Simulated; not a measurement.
# PdRb2Br6, r2SCAN: a self-consistent calculation at fixed positions

Program: an electronic-structure code (development build), plane waves with its own PAW datasets. The cell is strained, with displaced atoms. It was generated, and needn't be a real material.

## Input

Lengths are in Å, energies in eV and positions fractional. Keys for the starting density, mixing and convergence are left out.

```yaml
crystal:
  lattice:
    - [-0.029449, 5.013418, 5.00558]
    - [4.946939, -0.007603, 4.983734]
    - [4.943918, 4.988551, -0.004582]
  atoms:
    - { symbol: Pd, position: [0.997099, 0.003086, 0.004861] }
    - { symbol: Rb, position: [0.250611, 0.266003, 0.230344] }
    - { symbol: Rb, position: [0.744843, 0.761772, 0.742926] }
    - { symbol: Br, position: [0.760891, 0.243251, 0.248413] }
    - { symbol: Br, position: [0.236387, 0.77046, 0.258983] }
    - { symbol: Br, position: [0.236948, 0.741771, 0.755599] }
    - { symbol: Br, position: [0.762054, 0.239512, 0.741377] }
    - { symbol: Br, position: [0.236806, 0.254076, 0.75602] }
    - { symbol: Br, position: [0.756149, 0.747508, 0.252032] }
kpoints:
  mp_grid: { grid: [3, 3, 3], shift: [0.0, 0.5, 0.0] }
magnetization:
  spin_polarized: false
scf:
  occupations: { method: methfessel_paxton, width: 0.0125 }
  lower_state_search: "off"
hamiltonian:
  pseudopotentials: { kind: paw }
  xc: r2scan
basis:
  ecutwfc: 500
```

## Result

- Free energy: -30308.7452 eV per cell, -3367.6384 eV per atom (its zero depends on the PAW datasets)
- Energy extrapolated to zero smearing: -30308.7452 eV per cell
- Valence electrons: 78
- k-points at the start of the run: 14
- Spin: not polarised

Electrons near each atom are the smooth valence density's integral over a sphere (radii in Å: Pd 1.40, Rb 1.40, Br 1.40). The spheres may overlap, only waves up to 11 Å⁻¹ are summed, and the values aren't ionic charges.

| Atom | Electrons |
|---|---|
| Pd 1 | 17.39 |
| Rb 2 | 7.47 |
| Rb 3 | 7.47 |
| Br 4 | 6.14 |
| Br 5 | 6.11 |
| Br 6 | 6.09 |
| Br 7 | 6.10 |
| Br 8 | 6.12 |
| Br 9 | 6.10 |

Long-wave Fourier components of the smooth valence density, as its integral over the cell times exp(-iG·r), in electrons:

| h k l | d, Å | Re | Im |
|---|---|---|---|
| 1 0 0 | 5.788 | 17.9 | 0.30 |
| 0 1 0 | 5.754 | 16.3 | -0.30 |
| 0 0 1 | 5.750 | 16.0 | -0.42 |
| 1 1 1 | 5.742 | 14.5 | -0.47 |
| 1 0 1 | 5.005 | 12.2 | -1.60 |
| 1 1 0 | 4.997 | 12.1 | 1.03 |
| 0 1 1 | 4.960 | 11.9 | -1.69 |
| 2 1 1 | 3.542 | 15.2 | 0.49 |
| 1 -1 0 | 3.534 | 15.3 | 1.73 |
| 0 1 -1 | 3.530 | 15.1 | -1.05 |
| 1 0 -1 | 3.530 | 15.2 | -0.52 |
| 1 1 2 | 3.512 | 15.1 | -0.11 |
| 1 2 1 | 3.511 | 15.1 | -2.39 |
| 2 0 1 | 3.025 | 12.3 | 0.07 |

This state isn't known to be the ground state.
